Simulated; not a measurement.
# SrYb2F7, a composed functional: a self-consistent calculation at fixed positions

Program: an electronic-structure code (development build), plane waves with its own PAW datasets. The cell is a known structure type with other elements put in, then strained and with its atoms displaced. It was generated, and needn't be a real material.

## Input

Lengths are in Å, energies in eV and positions fractional. Keys for the starting density, mixing and convergence are left out.

```yaml
crystal:
  lattice:
    - [6.482461, -0.012784, 0.007089]
    - [-0.008259, 4.325097, 0.036963]
    - [-2.78894, 0.056234, 5.863607]
  atoms:
    - { symbol: Sr, position: [0.501665, 0.497853, 0.991198] }
    - { symbol: Yb, position: [0.183578, 0.991373, 0.31612] }
    - { symbol: Yb, position: [0.807888, 0.01159, 0.670219] }
    - { symbol: F, position: [0.533589, 0.007887, 0.319568] }
    - { symbol: F, position: [0.461672, 0.002119, 0.664111] }
    - { symbol: F, position: [0.173018, 0.984047, 0.968856] }
    - { symbol: F, position: [0.834894, 0.002733, 0.040652] }
    - { symbol: F, position: [0.20771, 0.498448, 0.292592] }
    - { symbol: F, position: [0.766153, 0.487205, 0.701038] }
    - { symbol: F, position: [0.986991, 0.89073, 0.498778] }
kpoints:
  mp_grid: { grid: [3, 4, 3], shift: [0.5, 0.5, 0.0] }
magnetization:
  spin_polarized: false
scf:
  occupations: { method: methfessel_paxton, width: 0.052 }
  lower_state_search: "off"
hamiltonian:
  pseudopotentials: { kind: paw }
  xc: { exchange: pbe, correlation: pbe }
basis:
  ecutwfc: 420
```

## Result

- Free energy: -36809.5544 eV per cell, -3680.9554 eV per atom (its zero depends on the PAW datasets)
- Energy extrapolated to zero smearing: -36809.5570 eV per cell
- Valence electrons: 107
- k-points at the start of the run: 18
- Spin: not polarised

Electrons near each atom are the smooth valence density's integral over a sphere (radii in Å: Sr 1.40, Yb 1.40, F 0.96). The spheres may overlap, only waves up to 11 Å⁻¹ are summed, and the values aren't ionic charges.

| Atom | Electrons |
|---|---|
| Sr 1 | 7.80 |
| Yb 2 | 22.35 |
| Yb 3 | 22.40 |
| F 4 | 6.74 |
| F 5 | 6.75 |
| F 6 | 6.73 |
| F 7 | 6.73 |
| F 8 | 6.75 |
| F 9 | 6.75 |
| F 10 | 6.80 |

Long-wave Fourier components of the smooth valence density, as its integral over the cell times exp(-iG·r), in electrons:

| h k l | d, Å | Re | Im |
|---|---|---|---|
| 0 0 1 | 5.866 | -14.9 | -1.23 |
| 1 0 0 | 5.857 | 11.1 | 0.91 |
| 1 0 -1 | 5.483 | 32.7 | 0.18 |
| 0 1 0 | 4.325 | 50.1 | 3.17 |
| 0 1 1 | 3.510 | -14.2 | -4.40 |
| 1 1 0 | 3.486 | 18.3 | 4.55 |
| 1 -1 0 | 3.473 | 12.6 | -4.11 |
| 1 0 1 | 3.468 | -42.7 | -4.36 |
| 0 1 -1 | 3.453 | -18.3 | -1.26 |
| 1 -1 -1 | 3.416 | 20.8 | 2.57 |
| 1 1 -1 | 3.375 | 18.5 | -6.09 |
| 1 0 -2 | 3.236 | -31.2 | 1.88 |
| 2 0 -1 | 3.231 | 30.2 | 0.25 |
| 0 0 2 | 2.933 | -15.1 | -2.69 |

This state isn't known to be the ground state.
